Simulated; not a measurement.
# Rb2Li2Cr2O8, PBE: a self-consistent calculation at fixed positions

Program: an electronic-structure code (development build), plane waves with its own PAW datasets. The cell is strained, with displaced atoms. It was generated, and needn't be a real material.

## Input

Lengths are in Å, energies in eV and positions fractional. Keys for the starting density, mixing and convergence are left out.

```yaml
crystal:
  lattice:
    - [5.284154, -0.035013, 0.001066]
    - [-2.672399, 4.637681, 0.012607]
    - [0.00181, 0.02577, 9.013789]
  atoms:
    - { symbol: Rb, position: [0.999494, 0.001209, 0.99826] }
    - { symbol: Rb, position: [0.008069, 0.001567, 0.501154] }
    - { symbol: Li, position: [0.338337, 0.665453, 0.183329] }
    - { symbol: Li, position: [0.662011, 0.330718, 0.68132] }
    - { symbol: Cr, position: [0.327204, 0.665405, 0.795153] }
    - { symbol: Cr, position: [0.667322, 0.341143, 0.29734] }
    - { symbol: O, position: [0.341566, 0.672025, 0.977073] }
    - { symbol: O, position: [0.671212, 0.33386, 0.470958] }
    - { symbol: O, position: [0.390472, 0.349522, 0.243228] }
    - { symbol: O, position: [0.647183, 0.037158, 0.241088] }
    - { symbol: O, position: [0.966678, 0.613073, 0.236587] }
    - { symbol: O, position: [0.349166, 0.381964, 0.735304] }
    - { symbol: O, position: [0.033274, 0.652928, 0.737472] }
    - { symbol: O, position: [0.620291, 0.965202, 0.734063] }
kpoints:
  mp_grid: { grid: [4, 4, 2], shift: [0.5, 0.5, 0.5] }
magnetization:
  spin_polarized: false
scf:
  occupations: { method: fermi_dirac }
  lower_state_search: "off"
hamiltonian:
  pseudopotentials: { kind: paw }
  xc: pbe
basis:
  ecutwfc: 420
```

## Result

- Free energy: -18247.6452 eV per cell, -1303.4032 eV per atom (its zero depends on the PAW datasets)
- Energy extrapolated to zero smearing: -18247.6452 eV per cell
- Valence electrons: 100
- k-points at the start of the run: 16
- Spin: not polarised

Electrons near each atom are the smooth valence density's integral over a sphere (radii in Å: Rb 1.40, Li 1.40, Cr 1.40, O 0.95). The spheres may overlap, only waves up to 11 Å⁻¹ are summed, and the values aren't ionic charges.

| Atom | Electrons |
|---|---|
| Rb 1 | 7.47 |
| Rb 2 | 7.47 |
| Li 3 | 3.96 |
| Li 4 | 3.93 |
| Cr 5 | 16.92 |
| Cr 6 | 17.76 |
| O 7 | 5.72 |
| O 8 | 5.83 |
| O 9 | 5.82 |
| O 10 | 5.71 |
| O 11 | 5.76 |
| O 12 | 5.69 |
| O 13 | 5.75 |
| O 14 | 5.69 |

Long-wave Fourier components of the smooth valence density, as the integral over the cell of the density times exp(-iG·r), in electrons:

| h k l | d, Å | Re | Im |
|---|---|---|---|
| 0 0 1 | 9.014 | -0.69 | -0.11 |
| 0 1 0 | 4.620 | -10.7 | 0.04 |
| 1 -1 0 | 4.613 | -10.2 | -0.78 |
| 1 0 0 | 4.561 | -10.3 | -0.03 |
| 0 0 2 | 4.507 | -31.2 | 7.49 |
| 0 1 1 | 4.121 | -19.3 | 16.6 |
| 1 -1 -1 | 4.111 | 19.8 | 15.7 |
| 1 -1 1 | 4.102 | -20.0 | 15.8 |
| 0 1 -1 | 4.102 | 19.8 | 15.0 |
| 1 0 1 | 4.075 | 20.0 | -14.4 |
| 1 0 -1 | 4.064 | -19.7 | -15.9 |
| 0 1 2 | 3.235 | 18.3 | -5.06 |
| 1 -1 -2 | 3.228 | 16.4 | 5.02 |
| 1 -1 2 | 3.220 | 17.8 | -4.05 |

This state isn't known to be the ground state. Spin polarisation was switched off, and a magnetic state may lie much lower.
